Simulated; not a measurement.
# S8Tb4K2Cu2, PBE: a self-consistent calculation at fixed positions

Program: an electronic-structure code (development build), plane waves with its own PAW datasets. The cell is disordered. It was generated, and needn't be a real material.

## Input

Lengths are in Å, energies in eV and positions fractional. Keys for the starting density, mixing and convergence are left out.

```yaml
crystal:
  lattice:
    - [8.21655, 0.060204, 1.089742]
    - [1.184365, 6.658122, 1.07205]
    - [-0.335195, 0.597641, 7.298205]
  atoms:
    - { symbol: S, position: [0.530514, 0.977849, 0.587181] }
    - { symbol: S, position: [0.02044, 0.168872, 0.12842] }
    - { symbol: Tb, position: [0.587171, 0.319152, 0.281971] }
    - { symbol: Tb, position: [0.199483, 0.039237, 0.766083] }
    - { symbol: Tb, position: [0.54897, 0.846002, 0.120211] }
    - { symbol: Tb, position: [0.10588, 0.571759, 0.680818] }
    - { symbol: K, position: [0.766091, 0.230311, 0.842726] }
    - { symbol: K, position: [0.167433, 0.669696, 0.1868] }
    - { symbol: Cu, position: [0.306155, 0.260761, 0.049553] }
    - { symbol: Cu, position: [0.824301, 0.775374, 0.403519] }
    - { symbol: S, position: [0.710591, 0.684633, 0.740815] }
    - { symbol: S, position: [0.275895, 0.016334, 0.370638] }
    - { symbol: S, position: [0.987513, 0.029545, 0.468445] }
    - { symbol: S, position: [0.450511, 0.556469, 0.891626] }
    - { symbol: S, position: [0.440565, 0.330875, 0.661114] }
    - { symbol: S, position: [0.881342, 0.779624, 0.93716] }
kpoints:
  mp_grid: { grid: [3, 3, 3], shift: [0.0, 0.0, 0.0] }
magnetization:
  spin_polarized: false
scf:
  occupations: { method: fermi_dirac }
  lower_state_search: "off"
hamiltonian:
  pseudopotentials: { kind: paw }
  xc: pbe
basis:
  ecutwfc: 420
```

## Result

- Free energy: -63302.8359 eV per cell, -3956.4272 eV per atom (its zero depends on the PAW datasets)
- Energy extrapolated to zero smearing: -63301.0763 eV per cell
- Valence electrons: 180
- k-points at the start of the run: 14
- Spin: not polarised

Electrons near each atom are the smooth valence density's integral over a sphere (radii in Å: S 1.32, Tb 1.40, K 1.40, Cu 1.40). The spheres may overlap, only waves up to 11 Å⁻¹ are summed, and the values aren't ionic charges.

| Atom | Electrons |
|---|---|
| S 1 | 5.20 |
| S 2 | 5.19 |
| Tb 3 | 16.81 |
| Tb 4 | 16.84 |
| Tb 5 | 16.83 |
| Tb 6 | 16.81 |
| K 7 | 7.92 |
| K 8 | 7.91 |
| Cu 9 | 18.34 |
| Cu 10 | 18.23 |
| S 11 | 5.26 |
| S 12 | 5.22 |
| S 13 | 5.24 |
| S 14 | 5.24 |
| S 15 | 5.26 |
| S 16 | 5.25 |

Long-wave Fourier components of the smooth valence density, as its integral over the cell times exp(-iG·r), in electrons:

| h k l | d, Å | Re | Im |
|---|---|---|---|
| 1 0 0 | 8.115 | -8.46 | -12.0 |
| 0 0 1 | 7.132 | 9.61 | -3.36 |
| 0 1 0 | 6.553 | 11.7 | 2.45 |
| 1 1 0 | 5.633 | -24.6 | 17.6 |
| 1 0 1 | 5.475 | 1.67 | 3.73 |
| 0 1 1 | 5.444 | 1.03 | -22.1 |
| 1 0 -1 | 5.247 | -37.4 | -39.9 |
| 1 1 1 | 4.970 | 4.87 | -12.1 |
| 1 -1 0 | 4.691 | 23.3 | -20.2 |
| 0 1 -1 | 4.379 | -1.58 | -14.1 |
| 1 -1 -1 | 4.175 | 4.60 | 22.9 |
| 2 0 0 | 4.058 | -10.8 | -16.3 |
| 1 1 -1 | 4.021 | -13.0 | -14.7 |
| 2 1 0 | 3.777 | -5.75 | 13.4 |

This state isn't known to be the ground state.
